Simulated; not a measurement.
# Ca2Na2B3O9, r2SCAN: a self-consistent calculation at fixed positions

Program: an electronic-structure code (development build), plane waves with its own PAW datasets. The cell is a known structure type with other elements put in, then strained and with its atoms displaced. It was generated, and needn't be a real material.

## Input

Lengths are in Å, energies in eV and positions fractional. Keys for the starting density, mixing and convergence are left out.

```yaml
crystal:
  lattice:
    - [-5.033517, -0.010663, 0.01545]
    - [-0.022989, -5.468612, 3.535973]
    - [0.00079, 5.497327, 3.580541]
  atoms:
    - { symbol: Ca, position: [0.501841, 0.78339, 0.211729] }
    - { symbol: Ca, position: [0.508414, 0.217313, 0.781846] }
    - { symbol: Na, position: [0.002341, 0.939741, 0.929709] }
    - { symbol: Na, position: [0.500005, 0.614783, 0.61453] }
    - { symbol: B, position: [0.994655, 0.862767, 0.453613] }
    - { symbol: B, position: [0.994405, 0.462946, 0.873125] }
    - { symbol: O, position: [0.003054, 0.877625, 0.274713] }
    - { symbol: O, position: [0.997627, 0.27579, 0.881286] }
    - { symbol: O, position: [0.775305, 0.867952, 0.56125] }
    - { symbol: O, position: [0.240583, 0.550884, 0.868563] }
    - { symbol: O, position: [0.225062, 0.864091, 0.562641] }
    - { symbol: O, position: [0.776476, 0.55238, 0.87087] }
    - { symbol: B, position: [0.511051, 0.226199, 0.220646] }
    - { symbol: O, position: [0.497829, 0.045982, 0.044033] }
    - { symbol: O, position: [0.484297, 0.201209, 0.402706] }
    - { symbol: O, position: [0.489538, 0.409964, 0.209769] }
kpoints:
  mp_grid: { grid: [4, 3, 3], shift: [0.5, 0.5, 0.0] }
magnetization:
  spin_polarized: false
scf:
  occupations: { method: fermi_dirac }
  lower_state_search: "off"
hamiltonian:
  pseudopotentials: { kind: paw }
  xc: r2scan
basis:
  ecutwfc: 500
```

## Result

- Free energy: -12218.1672 eV per cell, -763.6354 eV per atom (its zero depends on the PAW datasets)
- Energy extrapolated to zero smearing: -12218.0058 eV per cell
- Valence electrons: 101
- k-points at the start of the run: 18
- Spin: not polarised

Electrons near each atom are the smooth valence density's integral over a sphere (radii in Å: Ca 1.40, Na 1.40, B 1.15, O 0.95). The spheres may overlap, only waves up to 11 Å⁻¹ are summed, and the values aren't ionic charges.

| Atom | Electrons |
|---|---|
| Ca 1 | 8.45 |
| Ca 2 | 8.46 |
| Na 3 | 8.30 |
| Na 4 | 8.49 |
| B 5 | 6.60 |
| B 6 | 6.73 |
| O 7 | 5.96 |
| O 8 | 5.92 |
| O 9 | 5.88 |
| O 10 | 5.82 |
| O 11 | 5.81 |
| O 12 | 5.97 |
| B 13 | 7.10 |
| O 14 | 5.94 |
| O 15 | 5.90 |
| O 16 | 5.95 |

Long-wave Fourier components of the smooth valence density, as its integral over the cell times exp(-iG·r), in electrons:

| h k l | d, Å | Re | Im |
|---|---|---|---|
| 0 0 1 | 5.992 | 7.41 | 8.14 |
| 0 1 0 | 5.947 | 6.74 | 7.64 |
| 0 1 -1 | 5.483 | -8.33 | -0.76 |
| 1 0 0 | 5.033 | -15.9 | -0.43 |
| 1 0 1 | 3.859 | 7.85 | 10.0 |
| 1 1 0 | 3.857 | 9.35 | 9.62 |
| 1 0 -1 | 3.849 | 9.50 | -9.31 |
| 1 -1 0 | 3.828 | 9.59 | -9.30 |
| 1 1 -1 | 3.716 | -9.16 | -2.07 |
| 1 -1 1 | 3.700 | -9.89 | 0.14 |
| 0 1 1 | 3.558 | 0.18 | -18.2 |
| 0 1 -2 | 3.262 | -3.36 | 8.52 |
| 0 2 -1 | 3.241 | -0.32 | -8.71 |
| 0 0 2 | 2.996 | -1.85 | 7.78 |

This state isn't known to be the ground state.
